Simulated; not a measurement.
# Tl2Se4Al2, PBE: a self-consistent calculation at fixed positions

Program: an electronic-structure code (development build), plane waves with its own PAW datasets. The cell is strained, with displaced atoms. It was generated, and needn't be a real material.

## Input

Lengths are in Å, energies in eV and positions fractional. Keys for the starting density, mixing and convergence are left out.

```yaml
crystal:
  lattice:
    - [-0.144086, -0.055729, 6.47066]
    - [3.983215, -4.13537, 3.178537]
    - [4.068352, 4.07642, -3.363764]
  atoms:
    - { symbol: Tl, position: [0.22364, 0.995625, 0.919173] }
    - { symbol: Tl, position: [0.769715, 0.96979, 0.989483] }
    - { symbol: Se, position: [0.632539, 0.553164, 0.780549] }
    - { symbol: Se, position: [0.171075, 0.161338, 0.478242] }
    - { symbol: Se, position: [0.315353, 0.539037, 0.176234] }
    - { symbol: Se, position: [0.83635, 0.806744, 0.55496] }
    - { symbol: Al, position: [0.710772, 0.515643, 0.461134] }
    - { symbol: Al, position: [0.270099, 0.475024, 0.520824] }
kpoints:
  mp_grid: { grid: [4, 3, 3], shift: [0.0, 0.5, 0.0] }
magnetization:
  spin_polarized: false
scf:
  occupations: { method: fermi_dirac }
  lower_state_search: "off"
hamiltonian:
  pseudopotentials: { kind: paw }
  xc: pbe
basis:
  ecutwfc: 420
```

## Result

- Free energy: -45843.9993 eV per cell, -5730.4999 eV per atom (its zero depends on the PAW datasets)
- Energy extrapolated to zero smearing: -45843.9990 eV per cell
- Valence electrons: 96
- k-points at the start of the run: 19
- Spin: not polarised

Electrons near each atom are the smooth valence density's integral over a sphere (radii in Å: Tl 1.40, Se 1.40, Al 1.40). The spheres may overlap, only waves up to 11 Å⁻¹ are summed, and the values aren't ionic charges.

| Atom | Electrons |
|---|---|
| Tl 1 | 11.18 |
| Tl 2 | 11.19 |
| Se 3 | 15.20 |
| Se 4 | 15.03 |
| Se 5 | 15.14 |
| Se 6 | 15.15 |
| Al 7 | 2.48 |
| Al 8 | 2.17 |

Long-wave Fourier components of the smooth valence density, as its integral over the cell times exp(-iG·r), in electrons:

| h k l | d, Å | Re | Im |
|---|---|---|---|
| 0 1 0 | 5.771 | 2.61 | 11.6 |
| 0 0 1 | 5.684 | -2.16 | 9.70 |
| 1 0 -1 | 5.155 | 8.13 | 0.23 |
| 1 1 -1 | 5.111 | 0.00 | 8.97 |
| 1 0 0 | 5.022 | 1.15 | -2.76 |
| 1 1 0 | 4.931 | -0.16 | -2.75 |
| 0 1 -1 | 4.077 | 7.07 | -1.30 |
| 0 1 1 | 4.022 | -7.15 | 8.23 |
| 2 1 -1 | 3.232 | 28.3 | 3.08 |
| 1 -1 -1 | 3.210 | -35.3 | -3.78 |
| 1 1 -2 | 3.205 | -43.9 | 4.83 |
| 1 0 -2 | 3.202 | 18.7 | 0.19 |
| 1 -1 0 | 3.191 | 38.0 | 2.73 |
| 1 2 -1 | 3.178 | 29.7 | -2.20 |

This state isn't known to be the ground state.
